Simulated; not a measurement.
# Mg4Sb3Ba2, r2SCAN: a self-consistent calculation at fixed positions

Program: an electronic-structure code (development build), plane waves with its own PAW datasets. The cell is a crystal's, with a point defect. It was generated, and needn't be a real material.

## Input

Lengths are in Å, energies in eV and positions fractional. Keys for the starting density, mixing and convergence are left out.

```yaml
crystal:
  lattice:
    - [7.212493, 4.16559, 0.001773]
    - [-2.403138, 4.163812, -0.000502]
    - [0.001931, 0.000131, 8.165703]
  atoms:
    - { symbol: Mg, position: [0.15655, 0.501825, 0.663169] }
    - { symbol: Mg, position: [0.656678, 0.007302, 0.629879] }
    - { symbol: Mg, position: [0.333209, 0.963192, 0.367752] }
    - { symbol: Mg, position: [0.84309, 0.485194, 0.370554] }
    - { symbol: Sb, position: [0.1597, 0.472843, 0.256745] }
    - { symbol: Sb, position: [0.651671, 0.982436, 0.272348] }
    - { symbol: Sb, position: [0.84357, 0.53851, 0.74517] }
    - { symbol: Ba, position: [0.984263, 0.980173, 0.029573] }
    - { symbol: Ba, position: [0.510528, 0.506511, 0.991271] }
kpoints:
  mp_grid: { grid: [2, 4, 3], shift: [0.5, 0.5, 0.5] }
magnetization:
  spin_polarized: false
scf:
  occupations: { method: methfessel_paxton, width: 0.0247 }
  lower_state_search: "off"
hamiltonian:
  pseudopotentials: { kind: paw }
  xc: r2scan
basis:
  ecutwfc: 500
```

## Result

- Free energy: -39137.4137 eV per cell, -4348.6015 eV per atom (its zero depends on the PAW datasets)
- Energy extrapolated to zero smearing: -39137.4137 eV per cell
- Valence electrons: 105
- k-points at the start of the run: 12
- Spin: not polarised

Electrons near each atom are the smooth valence density's integral over a sphere (radii in Å: Mg 1.40, Sb 1.40, Ba 1.40). The spheres may overlap, only waves up to 11 Å⁻¹ are summed, and the values aren't ionic charges.

| Atom | Electrons |
|---|---|
| Mg 1 | 8.76 |
| Mg 2 | 8.74 |
| Mg 3 | 8.77 |
| Mg 4 | 8.80 |
| Sb 5 | 13.24 |
| Sb 6 | 13.27 |
| Sb 7 | 13.25 |
| Ba 8 | 7.37 |
| Ba 9 | 7.33 |

Long-wave Fourier components of the smooth valence density, as its integral over the cell times exp(-iG·r), in electrons:

| h k l | d, Å | Re | Im |
|---|---|---|---|
| 1 0 0 | 8.329 | 7.63 | 12.2 |
| 0 0 1 | 8.166 | -10.4 | -13.6 |
| 1 0 1 | 5.832 | -9.47 | 4.97 |
| 1 0 -1 | 5.830 | 11.3 | -7.45 |
| 0 1 0 | 4.808 | -11.9 | 4.06 |
| 2 0 0 | 4.165 | -15.5 | -10.5 |
| 1 1 0 | 4.164 | -27.2 | 8.65 |
| 1 -1 0 | 4.163 | -22.5 | 10.4 |
| 0 1 -1 | 4.143 | 0.23 | 13.3 |
| 0 1 1 | 4.143 | -4.29 | -13.0 |
| 0 0 2 | 4.083 | -28.3 | 2.73 |
| 2 0 1 | 3.711 | 10.5 | 4.33 |
| 1 1 1 | 3.710 | 21.6 | 4.59 |
| 1 1 -1 | 3.710 | 17.3 | -2.34 |

This state isn't known to be the ground state.
